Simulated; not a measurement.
# K4In2As4, r2SCAN: a self-consistent calculation at fixed positions

Program: an electronic-structure code (development build), plane waves with its own PAW datasets. The cell is a known structure type with other elements put in, at an estimated volume. It was generated, and needn't be a real material.

## Input

Lengths are in Å, energies in eV and positions fractional. Keys for the starting density, mixing and convergence are left out.

```yaml
crystal:
  lattice:
    - [0.0, 0.0, 6.58695]
    - [6.685533, -3.534903, 3.293475]
    - [6.685533, 3.534903, -3.293475]
  atoms:
    - { symbol: K, position: [0.337, 0.0186, 0.6926] }
    - { symbol: K, position: [0.663, 0.9814, 0.3074] }
    - { symbol: K, position: [0.163, 0.6926, 0.0186] }
    - { symbol: K, position: [0.837, 0.3074, 0.9814] }
    - { symbol: In, position: [0.25, 0.5, 0.5] }
    - { symbol: In, position: [0.75, 0.5, 0.5] }
    - { symbol: As, position: [0.3269, 0.7761, 0.4299] }
    - { symbol: As, position: [0.6731, 0.2239, 0.5701] }
    - { symbol: As, position: [0.1731, 0.4299, 0.7761] }
    - { symbol: As, position: [0.8269, 0.5701, 0.2239] }
kpoints:
  mp_grid: { grid: [4, 3, 3], shift: [0.0, 0.5, 0.5] }
magnetization:
  spin_polarized: false
scf:
  occupations: { method: fermi_dirac, width: 0.0201 }
  lower_state_search: "off"
hamiltonian:
  pseudopotentials: { kind: paw }
  xc: r2scan
basis:
  ecutwfc: 500
```

## Result

- Free energy: -36855.0948 eV per cell, -3685.5095 eV per atom (its zero depends on the PAW datasets)
- Energy extrapolated to zero smearing: -36855.0865 eV per cell
- Valence electrons: 122
- k-points at the start of the run: 14
- Spin: not polarised

Electrons near each atom are the smooth valence density's integral over a sphere (radii in Å: K 1.40, In 1.40, As 1.40). The spheres may overlap, only waves up to 11 Å⁻¹ are summed, and the values aren't ionic charges.

| Atom | Electrons |
|---|---|
| K 1 | 7.83 |
| K 2 | 7.83 |
| K 3 | 7.83 |
| K 4 | 7.83 |
| In 5 | 11.86 |
| In 6 | 11.86 |
| As 7 | 14.20 |
| As 8 | 14.20 |
| As 9 | 14.20 |
| As 10 | 14.20 |

Long-wave Fourier components of the smooth valence density, as its integral over the cell times exp(-iG·r), in electrons:

| h k l | d, Å | Re | Im |
|---|---|---|---|
| 0 1 1 | 6.686 | 30.4 | 0.00 |
| 0 0 1 | 6.250 | -32.9 | 0.00 |
| 0 1 0 | 6.250 | -32.9 | 0.00 |
| 1 0 -2 | 3.909 | -19.8 | 0.00 |
| 1 1 1 | 3.909 | -19.8 | 0.00 |
| 1 2 0 | 3.909 | 19.8 | 0.00 |
| 1 -1 -1 | 3.909 | 19.8 | 0.00 |
| 0 1 2 | 3.770 | -21.3 | 0.00 |
| 0 2 1 | 3.770 | -21.3 | 0.00 |
| 0 1 -1 | 3.535 | -18.9 | 0.00 |
| 0 2 2 | 3.343 | -39.7 | 0.00 |
| 2 1 -1 | 3.293 | 48.6 | 0.00 |
| 0 0 2 | 3.125 | 11.4 | 0.00 |
| 0 2 0 | 3.125 | 11.4 | 0.00 |

This state isn't known to be the ground state.
